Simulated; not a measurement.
# Yb8H6, r2SCAN: a self-consistent calculation at fixed positions

Program: an electronic-structure code (development build), plane waves with its own PAW datasets. The cell is a known structure type with other elements put in, then strained and with its atoms displaced. It was generated, and needn't be a real material.

## Input

Lengths are in Å, energies in eV and positions fractional. Keys for the starting density, mixing and convergence are left out.

```yaml
crystal:
  lattice:
    - [5.390319, 3.19247, 2.149029]
    - [-5.402599, 3.182, 2.194886]
    - [-0.027488, 0.018829, 6.488669]
  atoms:
    - { symbol: Yb, position: [0.990744, 0.001709, 0.387701] }
    - { symbol: Yb, position: [0.981986, 0.98642, 0.894483] }
    - { symbol: Yb, position: [0.132423, 0.626694, 0.119706] }
    - { symbol: Yb, position: [0.373513, 0.526748, 0.728606] }
    - { symbol: Yb, position: [0.482375, 0.848024, 0.248674] }
    - { symbol: Yb, position: [0.843637, 0.488826, 0.750835] }
    - { symbol: Yb, position: [0.62595, 0.142884, 0.608555] }
    - { symbol: Yb, position: [0.506033, 0.387795, 0.251262] }
    - { symbol: H, position: [0.776228, 0.65353, 0.370528] }
    - { symbol: H, position: [0.380096, 0.125758, 0.999246] }
    - { symbol: H, position: [0.891808, 0.257322, 0.10951] }
    - { symbol: H, position: [0.234108, 0.854021, 0.628912] }
    - { symbol: H, position: [0.636998, 0.743462, 0.879621] }
    - { symbol: H, position: [0.102353, 0.353026, 0.516199] }
kpoints:
  mp_grid: { grid: [4, 4, 4], shift: [0.5, 0.0, 0.0] }
magnetization:
  spin_polarized: false
scf:
  occupations: { method: fermi_dirac }
  lower_state_search: standard
hamiltonian:
  pseudopotentials: { kind: paw }
  xc: r2scan
basis:
  ecutwfc: 500
```

## Result

- Free energy: -110541.3673 eV per cell, -7895.8120 eV per atom (its zero depends on the PAW datasets)
- Energy extrapolated to zero smearing: -110541.1860 eV per cell
- Valence electrons: 198
- k-points at the start of the run: 32
- Spin: not polarised

Electrons near each atom are the smooth valence density's integral over a sphere (radii in Å: Yb 1.40, H 0.66). The spheres may overlap, only waves up to 11 Å⁻¹ are summed, and the values aren't ionic charges.

| Atom | Electrons |
|---|---|
| Yb 1 | 22.20 |
| Yb 2 | 22.21 |
| Yb 3 | 22.25 |
| Yb 4 | 22.23 |
| Yb 5 | 22.27 |
| Yb 6 | 22.22 |
| Yb 7 | 22.24 |
| Yb 8 | 22.24 |
| H 9 | 0.60 |
| H 10 | 0.59 |
| H 11 | 0.59 |
| H 12 | 0.59 |
| H 13 | 0.60 |
| H 14 | 0.60 |

Long-wave Fourier components of the smooth valence density, as its integral over the cell times exp(-iG·r), in electrons:

| h k l | d, Å | Re | Im |
|---|---|---|---|
| 1 0 0 | 5.485 | -3.33 | 4.06 |
| 0 1 0 | 5.476 | -5.16 | 5.84 |
| 1 -1 0 | 5.396 | 0.77 | 2.67 |
| 0 1 1 | 5.363 | 3.40 | 4.75 |
| 0 0 1 | 5.351 | -2.97 | -1.86 |
| 1 0 1 | 5.329 | -0.72 | -0.66 |
| 1 1 1 | 3.854 | -3.08 | -0.29 |
| 1 -1 -1 | 3.815 | -3.44 | 1.33 |
| 1 -1 1 | 3.784 | 2.74 | -2.29 |
| 1 1 0 | 3.181 | 45.5 | 27.1 |
| 1 0 -1 | 3.145 | 37.5 | -30.0 |
| 0 2 1 | 3.142 | 32.0 | 34.8 |
| 0 1 -1 | 3.135 | -29.2 | 34.8 |
| 2 -1 0 | 3.134 | 43.1 | -23.2 |

This state isn't known to be the ground state.
